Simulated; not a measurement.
# H12Cs4Be4Ga3Mg3Nd3, PBE: a self-consistent calculation at fixed positions

Program: an electronic-structure code (development build), plane waves with its own PAW datasets. The cell is a stack of two films. It was generated, and needn't be a real material.

## Input

Lengths are in Å, energies in eV and positions fractional. Keys for the starting density, mixing and convergence are left out.

```yaml
crystal:
  lattice:
    - [5.259428, 0.006214, -0.001688]
    - [0.009095, 7.658538, -0.013985]
    - [-0.005575, -0.031554, 17.341945]
  atoms:
    - { symbol: H, position: [0.802933, 0.318342, 0.134627] }
    - { symbol: H, position: [0.817247, 0.10988, 0.459112] }
    - { symbol: H, position: [0.312809, 0.981875, 0.186655] }
    - { symbol: H, position: [0.299946, 0.779065, 0.526571] }
    - { symbol: Cs, position: [0.30264, 0.396614, 0.220188] }
    - { symbol: Cs, position: [0.300626, 0.172798, 0.555335] }
    - { symbol: Cs, position: [0.796912, 0.924205, 0.102405] }
    - { symbol: Cs, position: [0.803184, 0.718696, 0.429461] }
    - { symbol: H, position: [0.01385, 0.532714, 0.061591] }
    - { symbol: H, position: [0.006578, 0.335811, 0.396199] }
    - { symbol: H, position: [0.520202, 0.755363, 0.262422] }
    - { symbol: H, position: [0.500235, 0.556083, 0.58527] }
    - { symbol: H, position: [0.093615, 0.763181, 0.265737] }
    - { symbol: H, position: [0.097858, 0.561628, 0.59425] }
    - { symbol: H, position: [0.614899, 0.534826, 0.069304] }
    - { symbol: H, position: [0.617941, 0.324642, 0.390267] }
    - { symbol: Be, position: [0.803902, 0.453833, 0.088858] }
    - { symbol: Be, position: [0.800774, 0.259129, 0.410702] }
    - { symbol: Be, position: [0.306623, 0.832192, 0.241669] }
    - { symbol: Be, position: [0.314302, 0.636467, 0.572797] }
    - { symbol: Ga, position: [0.131898, 0.674311, 0.841747] }
    - { symbol: Ga, position: [0.146705, 0.175081, 0.722082] }
    - { symbol: Mg, position: [0.150435, 0.549879, 0.705049] }
    - { symbol: Mg, position: [0.143619, 0.409918, 0.936502] }
    - { symbol: Mg, position: [0.141205, 0.05044, 0.859417] }
    - { symbol: Ga, position: [0.637318, 0.172839, 0.943447] }
    - { symbol: Nd, position: [0.636985, 0.374981, 0.804094] }
    - { symbol: Nd, position: [0.654474, 0.728086, 0.935887] }
    - { symbol: Nd, position: [0.637334, 0.870341, 0.75356] }
kpoints:
  mp_grid: { grid: [4, 3, 1], shift: [0.0, 0.0, 0.5] }
magnetization:
  spin_polarized: false
scf:
  occupations: { method: cold, width: 0.0246 }
  lower_state_search: "off"
hamiltonian:
  pseudopotentials: { kind: paw }
  xc: pbe
basis:
  ecutwfc: 420
```

## Result

- Free energy: -62350.7376 eV per cell, -2150.0254 eV per atom (its zero depends on the PAW datasets)
- Energy extrapolated to zero smearing: -62350.7365 eV per cell
- Valence electrons: 167
- k-points at the start of the run: 7
- Spin: not polarised

Electrons near each atom are the smooth valence density's integral over a sphere (radii in Å: H 0.66, Cs 1.40, Be 1.31, Ga 1.40, Mg 1.40, Nd 1.40). The spheres may overlap, only waves up to 11 Å⁻¹ are summed, and the values aren't ionic charges.

| Atom | Electrons |
|---|---|
| H 1 | 0.73 |
| H 2 | 0.69 |
| H 3 | 0.67 |
| H 4 | 0.71 |
| Cs 5 | 6.68 |
| Cs 6 | 6.70 |
| Cs 7 | 6.70 |
| Cs 8 | 6.68 |
| H 9 | 0.71 |
| H 10 | 0.75 |
| H 11 | 0.73 |
| H 12 | 0.78 |
| H 13 | 0.73 |
| H 14 | 0.74 |
| H 15 | 0.77 |
| H 16 | 0.81 |
| Be 17 | 2.66 |
| Be 18 | 2.72 |
| Be 19 | 2.38 |
| Be 20 | 2.73 |
| Ga 21 | 12.07 |
| Ga 22 | 11.92 |
| Mg 23 | 8.99 |
| Mg 24 | 8.85 |
| Mg 25 | 8.92 |
| Ga 26 | 11.84 |
| Nd 27 | 11.50 |
| Nd 28 | 11.53 |
| Nd 29 | 11.46 |

Long-wave Fourier components of the smooth valence density, as its integral over the cell times exp(-iG·r), in electrons:

| h k l | d, Å | Re | Im |
|---|---|---|---|
| 0 0 1 | 17.342 | 35.2 | 58.3 |
| 0 0 2 | 8.671 | -15.8 | 30.6 |
| 0 1 0 | 7.659 | -6.55 | -2.58 |
| 0 1 -1 | 7.015 | -4.13 | -0.03 |
| 0 1 1 | 6.996 | 3.54 | 0.53 |
| 0 0 3 | 5.781 | -16.5 | 0.57 |
| 0 1 -2 | 5.750 | 8.07 | 3.42 |
| 0 1 2 | 5.730 | -2.43 | -4.47 |
| 1 0 0 | 5.259 | 3.36 | -4.49 |
| 1 0 -1 | 5.034 | -15.6 | 7.39 |
| 1 0 1 | 5.032 | 9.30 | 18.2 |
| 0 1 -3 | 4.622 | -8.94 | -0.91 |
| 0 1 3 | 4.606 | 2.34 | -11.7 |
| 1 0 -2 | 4.498 | 4.58 | 20.2 |

This state isn't known to be the ground state.
